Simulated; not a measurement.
# Se8Eu8, PBE +U: a self-consistent calculation at fixed positions

Program: an electronic-structure code (development build), plane waves with its own PAW datasets. The cell is a crystal's, with a point defect. It was generated, and needn't be a real material.

## Input

Lengths are in Å, energies in eV and positions fractional. Keys for the starting density, mixing and convergence are left out.

```yaml
crystal:
  lattice:
    - [0.07825, 6.233335, 6.166767]
    - [6.333309, -0.00254, 6.247557]
    - [6.337617, 6.318433, -0.006848]
  atoms:
    - { symbol: Se, position: [0.263257, 0.228575, 0.260652] }
    - { symbol: Se, position: [0.281054, 0.280136, 0.715272] }
    - { symbol: Se, position: [0.273731, 0.749292, 0.235507] }
    - { symbol: Eu, position: [0.225411, 0.752861, 0.751397], spin: 7.0 }
    - { symbol: Se, position: [0.778608, 0.259327, 0.244377] }
    - { symbol: Se, position: [0.774032, 0.253319, 0.749889] }
    - { symbol: Se, position: [0.762789, 0.735239, 0.254736] }
    - { symbol: Se, position: [0.748275, 0.736796, 0.761012] }
    - { symbol: Eu, position: [0.997603, 0.031015, 0.972839], spin: 7.0 }
    - { symbol: Eu, position: [0.992493, 0.989552, 0.501714], spin: 7.0 }
    - { symbol: Se, position: [0.014828, 0.506713, 0.990927] }
    - { symbol: Eu, position: [0.981417, 0.524313, 0.475824], spin: 7.0 }
    - { symbol: Eu, position: [0.550457, 0.021117, 0.984217], spin: 7.0 }
    - { symbol: Eu, position: [0.487646, 0.999958, 0.508338], spin: 7.0 }
    - { symbol: Eu, position: [0.51374, 0.485207, 0.014843], spin: 7.0 }
    - { symbol: Eu, position: [0.509446, 0.477234, 0.489093], spin: 7.0 }
kpoints:
  mp_grid: { grid: [3, 3, 3], shift: [0.5, 0.0, 0.5] }
magnetization:
  spin_polarized: true
scf:
  occupations: { method: fermi_dirac }
hamiltonian:
  pseudopotentials: { kind: paw }
  xc: pbe
  hubbard:
    sites: [{ species: Eu, l: f, u_eff: 4.72 }]
    projectors: all-electron-ortho-atomic
basis:
  ecutwfc: 420
```

## Result

- Free energy: -113903.1594 eV per cell, -7118.9475 eV per atom (its zero depends on the PAW datasets)
- Energy extrapolated to zero smearing: -113903.0371 eV per cell
- Valence electrons: 264
- k-points at the start of the run: 14
- Spin: collinear

Electrons near each atom are the smooth valence density's integral over a sphere (radii in Å: Se 1.40, Eu 1.40). The spheres may overlap, only waves up to 11 Å⁻¹ are summed, and the values aren't ionic charges. The spin moments are the program's own, from other spheres that don't overlap.

| Atom | Electrons | Spin moment, μB |
|---|---|---|
| Se 1 | 15.02 | -0.09 |
| Se 2 | 15.05 | -0.08 |
| Se 3 | 15.02 | -0.07 |
| Eu 4 | 15.03 | 7.11 |
| Se 5 | 15.04 | -0.10 |
| Se 6 | 15.16 | -0.07 |
| Se 7 | 15.05 | -0.09 |
| Se 8 | 15.00 | -0.09 |
| Eu 9 | 14.85 | 6.89 |
| Eu 10 | 14.87 | 6.93 |
| Se 11 | 14.79 | -0.25 |
| Eu 12 | 14.85 | 6.81 |
| Eu 13 | 14.83 | 6.84 |
| Eu 14 | 14.85 | 6.89 |
| Eu 15 | 14.86 | 6.92 |
| Eu 16 | 14.93 | 6.78 |

Long-wave Fourier components of the smooth valence density, as its integral over the cell times exp(-iG·r), in electrons:

| h k l | d, Å | Re | Im |
|---|---|---|---|
| 0 0 1 | 7.266 | -1.98 | 0.89 |
| 0 1 0 | 7.260 | -4.34 | -4.10 |
| 1 1 1 | 7.255 | -3.62 | 3.40 |
| 1 0 0 | 7.136 | 2.43 | 7.06 |
| 0 1 1 | 6.296 | -0.33 | 3.95 |
| 1 0 1 | 6.276 | 0.79 | 8.81 |
| 1 1 0 | 6.210 | 1.12 | 5.13 |
| 1 1 2 | 4.475 | 0.53 | 5.05 |
| 1 2 1 | 4.448 | 2.95 | 9.57 |
| 0 1 -1 | 4.446 | -1.89 | -4.47 |
| 1 -1 0 | 4.416 | 0.06 | -6.79 |
| 1 0 -1 | 4.395 | 2.94 | 3.21 |
| 2 1 1 | 4.383 | -3.41 | 8.34 |
| 1 2 2 | 3.812 | 7.02 | 4.00 |

This state isn't known to be the ground state.
